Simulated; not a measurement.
# CaB6Sn2Te2Au2, r2SCAN: a self-consistent calculation at fixed positions

Program: an electronic-structure code (development build), plane waves with its own PAW datasets. The cell is a stack of two films. It was generated, and needn't be a real material.

## Input

Lengths are in Å, energies in eV and positions fractional. Keys for the starting density, mixing and convergence are left out.

```yaml
crystal:
  lattice:
    - [4.510378, -0.026849, -0.015559]
    - [-0.026849, 4.496608, 0.008597]
    - [-0.042963, 0.023738, 12.648177]
  atoms:
    - { symbol: Ca, position: [0.567175, 0.841127, 0.189153] }
    - { symbol: B, position: [0.36513, 0.32788, 0.035099] }
    - { symbol: B, position: [0.771467, 0.323522, 0.044154] }
    - { symbol: B, position: [0.073051, 0.619962, 0.040371] }
    - { symbol: B, position: [0.077886, 0.04185, 0.038943] }
    - { symbol: B, position: [0.081184, 0.336823, 0.11445] }
    - { symbol: B, position: [0.068022, 0.319642, 0.243836] }
    - { symbol: Sn, position: [0.417294, 0.899413, 0.404994] }
    - { symbol: Sn, position: [0.879949, 0.342895, 0.740105] }
    - { symbol: Te, position: [0.883173, 0.385542, 0.413222] }
    - { symbol: Te, position: [0.372635, 0.885781, 0.728672] }
    - { symbol: Au, position: [0.396614, 0.398557, 0.561028] }
    - { symbol: Au, position: [0.884065, 0.895895, 0.896922] }
kpoints:
  mp_grid: { grid: [4, 4, 2], shift: [0.5, 0.5, 0.0] }
magnetization:
  spin_polarized: false
scf:
  occupations: { method: methfessel_paxton, width: 0.0105 }
  lower_state_search: "off"
hamiltonian:
  pseudopotentials: { kind: paw }
  xc: r2scan
basis:
  ecutwfc: 500
```

## Result

- Free energy: -55149.9218 eV per cell, -4242.3017 eV per atom (its zero depends on the PAW datasets)
- Energy extrapolated to zero smearing: -55149.9218 eV per cell
- Valence electrons: 126
- k-points at the start of the run: 16
- Spin: not polarised

Electrons near each atom are the smooth valence density's integral over a sphere (radii in Å: Ca 1.40, B 1.15, Sn 1.40, Te 1.40, Au 1.40). The spheres may overlap, only waves up to 11 Å⁻¹ are summed, and the values aren't ionic charges.

| Atom | Electrons |
|---|---|
| Ca 1 | 8.36 |
| B 2 | 3.07 |
| B 3 | 2.99 |
| B 4 | 3.14 |
| B 5 | 3.28 |
| B 6 | 4.01 |
| B 7 | 2.63 |
| Sn 8 | 12.17 |
| Sn 9 | 12.09 |
| Te 10 | 14.11 |
| Te 11 | 14.04 |
| Au 12 | 17.80 |
| Au 13 | 17.90 |

Long-wave Fourier components of the smooth valence density, as its integral over the cell times exp(-iG·r), in electrons:

| h k l | d, Å | Re | Im |
|---|---|---|---|
| 0 0 1 | 12.648 | -12.6 | 14.7 |
| 0 0 2 | 6.324 | 2.98 | 9.53 |
| 1 0 0 | 4.510 | -1.99 | 1.75 |
| 0 1 0 | 4.496 | 3.07 | -2.92 |
| 1 0 -1 | 4.257 | 20.7 | 8.89 |
| 0 1 1 | 4.242 | 19.3 | 18.7 |
| 1 0 1 | 4.239 | 22.6 | 17.3 |
| 0 1 -1 | 4.232 | 19.6 | 10.4 |
| 0 0 3 | 4.216 | -3.63 | -17.9 |
| 1 0 -2 | 3.684 | 18.3 | -22.4 |
| 0 1 2 | 3.671 | -22.2 | 6.86 |
| 1 0 2 | 3.660 | -16.4 | 16.0 |
| 0 1 -2 | 3.658 | -1.14 | -24.0 |
| 1 -1 0 | 3.203 | -12.8 | 10.2 |

This state isn't known to be the ground state.
